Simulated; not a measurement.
# Ru2O4, PBE with spin-orbit coupling: a self-consistent calculation at fixed positions

Program: an electronic-structure code (development build), plane waves with its own PAW datasets. The cell is strained, with displaced atoms. It was generated, and needn't be a real material.

## Input

Lengths are in Å, energies in eV and positions fractional. Keys for the starting density, mixing and convergence are left out.

```yaml
crystal:
  lattice:
    - [4.47909, 0.002212, -0.006697]
    - [0.002212, 4.489509, 0.001538]
    - [-0.004624, 0.001062, 3.098648]
  atoms:
    - { symbol: Ru, position: [0.00379, 0.994089, 0.975322], spin: 2, spin_axis: [-0.00149, 0.00034, 1.0] }
    - { symbol: Ru, position: [0.490572, 0.496779, 0.507192], spin: 2, spin_axis: [-0.00149, 0.00034, 1.0] }
    - { symbol: O, position: [0.320941, 0.303734, 0.987389] }
    - { symbol: O, position: [0.194226, 0.806611, 0.513189] }
    - { symbol: O, position: [0.692695, 0.679088, 0.006293] }
    - { symbol: O, position: [0.802368, 0.203864, 0.502566] }
kpoints:
  mp_grid: { grid: [4, 4, 6], shift: [0.0, 0.0, 0.0] }
magnetization:
  noncollinear: true
  spin_orbit: true
scf:
  occupations: { method: fermi_dirac }
hamiltonian:
  pseudopotentials: { kind: paw_fr }
  xc: pbe
basis:
  ecutwfc: 420
```

## Result

- Free energy: -14026.2724 eV per cell, -2337.7121 eV per atom (its zero depends on the PAW datasets)
- Energy extrapolated to zero smearing: -14026.2087 eV per cell
- Valence electrons: 56
- k-points at the start of the run: 96
- Spin: spinor wavefunctions, with every site's spin moment under 0.01 μB

Electrons near each atom are the smooth valence density's integral over a sphere (radii in Å: Ru 1.40, O 0.95). The spheres may overlap, only waves up to 11 Å⁻¹ are summed, and the values aren't ionic charges.

| Atom | Electrons |
|---|---|
| Ru 1 | 15.79 |
| Ru 2 | 16.11 |
| O 3 | 5.77 |
| O 4 | 5.78 |
| O 5 | 5.74 |
| O 6 | 5.73 |

Long-wave Fourier components of the smooth valence density, as the integral over the cell of the density times exp(-iG·r), in electrons:

| h k l | d, Å | Re | Im |
|---|---|---|---|
| 0 1 0 | 4.489 | -0.67 | -0.12 |
| 1 0 0 | 4.479 | -0.58 | -0.78 |
| 1 1 0 | 3.172 | 22.5 | 0.64 |
| 1 -1 0 | 3.169 | 21.7 | -1.40 |
| 0 0 1 | 3.099 | -0.09 | 2.58 |
| 1 0 -1 | 2.552 | 9.66 | -0.56 |
| 0 1 1 | 2.551 | 10.7 | 1.39 |
| 0 1 -1 | 2.549 | 10.4 | -0.57 |
| 1 0 1 | 2.545 | 11.1 | 1.32 |
| 0 2 0 | 2.245 | 3.46 | 0.64 |
| 2 0 0 | 2.240 | 3.64 | 0.77 |
| 1 -1 -1 | 2.219 | 11.8 | -2.34 |
| 1 1 -1 | 2.219 | -11.2 | -1.97 |
| 1 1 1 | 2.215 | -11.8 | 1.25 |

This state isn't known to be the ground state.
